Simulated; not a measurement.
# Au2Si2Lu, PBE: a self-consistent calculation at fixed positions

Program: an electronic-structure code (development build), plane waves with its own PAW datasets. The cell is a known structure type with other elements put in, then strained and with its atoms displaced. It was generated, and needn't be a real material.

## Input

Lengths are in Å, energies in eV and positions fractional. Keys for the starting density, mixing and convergence are left out.

```yaml
crystal:
  lattice:
    - [-0.06703, 4.258835, 0.060075]
    - [4.190367, -0.06703, 0.029052]
    - [2.026677, 2.023545, -5.036178]
  atoms:
    - { symbol: Au, position: [0.755595, 0.283061, 0.474098] }
    - { symbol: Au, position: [0.293044, 0.795644, 0.497603] }
    - { symbol: Si, position: [0.403905, 0.369742, 0.228645] }
    - { symbol: Si, position: [0.614403, 0.620343, 0.740556] }
    - { symbol: Lu, position: [0.976639, 0.038212, 0.008282] }
kpoints:
  mp_grid: { grid: [5, 5, 4], shift: [0.0, 0.0, 0.0] }
magnetization:
  spin_polarized: false
scf:
  occupations: { method: fermi_dirac }
  lower_state_search: "off"
hamiltonian:
  pseudopotentials: { kind: paw }
  xc: pbe
basis:
  ecutwfc: 420
```

## Result

- Free energy: -42303.9724 eV per cell, -8460.7945 eV per atom (its zero depends on the PAW datasets)
- Energy extrapolated to zero smearing: -42303.9479 eV per cell
- Valence electrons: 71
- k-points at the start of the run: 51
- Spin: not polarised

Electrons near each atom are the smooth valence density's integral over a sphere (radii in Å: Au 1.40, Si 1.40, Lu 1.40). The spheres may overlap, only waves up to 11 Å⁻¹ are summed, and the values aren't ionic charges.

| Atom | Electrons |
|---|---|
| Au 1 | 18.21 |
| Au 2 | 18.25 |
| Si 3 | 3.80 |
| Si 4 | 3.81 |
| Lu 5 | 22.77 |

Long-wave Fourier components of the smooth valence density, as its integral over the cell times exp(-iG·r), in electrons:

| h k l | d, Å | Re | Im |
|---|---|---|---|
| 0 0 1 | 5.079 | -9.91 | -3.90 |
| 1 0 0 | 3.966 | 13.0 | 3.59 |
| 0 1 0 | 3.892 | 17.3 | -5.01 |
| 1 0 1 | 3.886 | 22.3 | 1.41 |
| 0 1 1 | 3.853 | 12.7 | -5.46 |
| 1 -1 0 | 3.034 | -5.33 | 4.08 |
| 1 1 1 | 2.939 | -2.60 | 4.61 |
| 1 0 -1 | 2.688 | 17.4 | 2.83 |
| 0 1 -1 | 2.652 | 17.2 | -3.26 |
| 1 -1 -1 | 2.616 | 34.8 | 6.76 |
| 0 1 2 | 2.615 | 19.3 | -5.39 |
| 1 0 2 | 2.613 | 11.2 | 0.66 |
| 1 -1 1 | 2.593 | 34.2 | 8.79 |
| 1 1 0 | 2.577 | 33.8 | -9.20 |

This state isn't known to be the ground state.
